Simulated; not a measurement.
# P2Sr2Ag2INC7H4, PBE: a self-consistent calculation at fixed positions

Program: an electronic-structure code (development build), plane waves with its own PAW datasets. The cell is a stack of two films. It was generated, and needn't be a real material.

## Input

Lengths are in Å, energies in eV and positions fractional. Keys for the starting density, mixing and convergence are left out.

```yaml
crystal:
  lattice:
    - [4.430087, 0.002161, -0.007343]
    - [0.009906, -7.591968, -0.024324]
    - [-0.018646, 0.036081, 11.324496]
  atoms:
    - { symbol: P, position: [0.903717, 0.595719, 0.329362] }
    - { symbol: P, position: [0.395711, 0.095908, 0.194196] }
    - { symbol: Sr, position: [0.877618, 0.339763, 0.068178] }
    - { symbol: Sr, position: [0.875319, 0.855684, 0.070507] }
    - { symbol: Ag, position: [0.906239, 0.098421, 0.327591] }
    - { symbol: Ag, position: [0.419021, 0.600512, 0.187501] }
    - { symbol: I, position: [0.405465, 0.672841, 0.848278] }
    - { symbol: "N", position: [0.602389, 0.925316, 0.488491] }
    - { symbol: C, position: [0.185003, 0.474562, 0.754848] }
    - { symbol: C, position: [0.108318, 0.278265, 0.794467] }
    - { symbol: C, position: [0.117453, 0.527702, 0.648952] }
    - { symbol: H, position: [0.189437, 0.236898, 0.87504] }
    - { symbol: H, position: [0.168519, 0.691462, 0.624176] }
    - { symbol: C, position: [0.969388, 0.129413, 0.731374] }
    - { symbol: C, position: [0.954707, 0.394687, 0.582963] }
    - { symbol: H, position: [0.884399, 0.981706, 0.761767] }
    - { symbol: H, position: [0.87719, 0.439025, 0.50172] }
    - { symbol: C, position: [0.878691, 0.202109, 0.626332] }
    - { symbol: C, position: [0.719193, 0.046898, 0.551266] }
kpoints:
  mp_grid: { grid: [4, 3, 2], shift: [0.0, 0.5, 0.0] }
magnetization:
  spin_polarized: false
scf:
  occupations: { method: fermi_dirac }
  lower_state_search: "off"
hamiltonian:
  pseudopotentials: { kind: paw }
  xc: pbe
basis:
  ecutwfc: 420
```

## Result

- Free energy: -33489.7113 eV per cell, -1762.6164 eV per atom (its zero depends on the PAW datasets)
- Energy extrapolated to zero smearing: -33489.5848 eV per cell
- Valence electrons: 122
- k-points at the start of the run: 14
- Spin: not polarised

Electrons near each atom are the smooth valence density's integral over a sphere (radii in Å: P 1.39, Sr 1.40, Ag 1.40, I 1.40, N 1.02, C 1.06, H 0.66). The spheres may overlap, only waves up to 11 Å⁻¹ are summed, and the values aren't ionic charges.

| Atom | Electrons |
|---|---|
| P 1 | 4.01 |
| P 2 | 4.26 |
| Sr 3 | 8.00 |
| Sr 4 | 8.02 |
| Ag 5 | 17.88 |
| Ag 6 | 17.99 |
| I 7 | 15.19 |
| N 8 | 4.95 |
| C 9 | 4.42 |
| C 10 | 4.35 |
| C 11 | 4.60 |
| H 12 | 0.96 |
| H 13 | 0.65 |
| C 14 | 4.45 |
| C 15 | 4.34 |
| H 16 | 0.70 |
| H 17 | 0.93 |
| C 18 | 4.32 |
| C 19 | 4.31 |

Long-wave Fourier components of the smooth valence density, as its integral over the cell times exp(-iG·r), in electrons:

| h k l | d, Å | Re | Im |
|---|---|---|---|
| 0 0 1 | 11.324 | 6.93 | -14.3 |
| 0 1 0 | 7.592 | -6.04 | 2.21 |
| 0 1 -1 | 6.325 | -14.8 | 24.4 |
| 0 1 1 | 6.287 | -15.9 | 5.48 |
| 0 0 2 | 5.662 | -23.3 | -5.12 |
| 0 1 -2 | 4.553 | 11.3 | -11.7 |
| 0 1 2 | 4.525 | 6.94 | 11.6 |
| 1 0 0 | 4.430 | 9.66 | 4.39 |
| 1 0 -1 | 4.130 | -25.9 | -12.7 |
| 1 0 1 | 4.121 | 0.56 | -10.6 |
| 1 1 0 | 3.828 | 28.7 | -7.22 |
| 1 -1 0 | 3.825 | 1.10 | 53.0 |
| 0 2 0 | 3.796 | 5.67 | -30.5 |
| 0 0 3 | 3.775 | -10.5 | 0.63 |

This state isn't known to be the ground state.
